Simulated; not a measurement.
# PtCs2Br6, BLYP: a self-consistent calculation at fixed positions

Program: an electronic-structure code (development build), plane waves with its own PAW datasets. The cell is a known structure type with other elements put in, at an estimated volume. It was generated, and needn't be a real material.

## Input

Lengths are in Å, energies in eV and positions fractional. Keys for the starting density, mixing and convergence are left out.

```yaml
crystal:
  lattice:
    - [0.0, 5.298583, 5.298583]
    - [5.298583, 0.0, 5.298583]
    - [5.298583, 5.298583, 0.0]
  atoms:
    - { symbol: Pt, position: [0.0, 0.0, 0.0] }
    - { symbol: Cs, position: [0.25, 0.25, 0.25] }
    - { symbol: Cs, position: [0.75, 0.75, 0.75] }
    - { symbol: Br, position: [0.76, 0.24, 0.24] }
    - { symbol: Br, position: [0.24, 0.76, 0.24] }
    - { symbol: Br, position: [0.24, 0.76, 0.76] }
    - { symbol: Br, position: [0.76, 0.24, 0.76] }
    - { symbol: Br, position: [0.24, 0.24, 0.76] }
    - { symbol: Br, position: [0.76, 0.76, 0.24] }
kpoints:
  mp_grid: { grid: [3, 3, 3], shift: [0.0, 0.0, 0.0] }
magnetization:
  spin_polarized: false
scf:
  occupations: { method: fermi_dirac, width: 0.0153 }
  lower_state_search: "off"
hamiltonian:
  pseudopotentials: { kind: paw }
  xc: blyp
basis:
  ecutwfc: 420
```

## Result

- Free energy: -40705.9680 eV per cell, -4522.8853 eV per atom (its zero depends on the PAW datasets)
- Energy extrapolated to zero smearing: -40705.9680 eV per cell
- Valence electrons: 78
- k-points at the start of the run: 4
- Spin: not polarised

Electrons near each atom are the smooth valence density's integral over a sphere (radii in Å: Pt 1.40, Cs 1.40, Br 1.40). The spheres may overlap, only waves up to 11 Å⁻¹ are summed, and the values aren't ionic charges.

| Atom | Electrons |
|---|---|
| Pt 1 | 16.86 |
| Cs 2 | 6.69 |
| Cs 3 | 6.69 |
| Br 4 | 6.06 |
| Br 5 | 6.06 |
| Br 6 | 6.06 |
| Br 7 | 6.06 |
| Br 8 | 6.06 |
| Br 9 | 6.06 |

Long-wave Fourier components of the smooth valence density, as its integral over the cell times exp(-iG·r), in electrons:

| h k l | d, Å | Re | Im |
|---|---|---|---|
| 0 1 0 | 6.118 | 17.8 | 0.00 |
| 1 0 0 | 6.118 | 17.8 | 0.00 |
| 1 1 1 | 6.118 | 17.8 | 0.00 |
| 0 0 1 | 6.118 | 17.8 | 0.00 |
| 0 1 1 | 5.299 | 13.4 | 0.00 |
| 1 0 1 | 5.299 | 13.4 | 0.00 |
| 1 1 0 | 5.299 | 13.4 | 0.00 |
| 1 1 2 | 3.747 | 13.3 | 0.00 |
| 1 2 1 | 3.747 | 13.3 | 0.00 |
| 1 -1 0 | 3.747 | 13.3 | 0.00 |
| 2 1 1 | 3.747 | 13.3 | 0.00 |
| 0 1 -1 | 3.747 | 13.3 | 0.00 |
| 1 0 -1 | 3.747 | 13.3 | 0.00 |
| 0 2 1 | 3.195 | 11.0 | 0.00 |

This state isn't known to be the ground state.
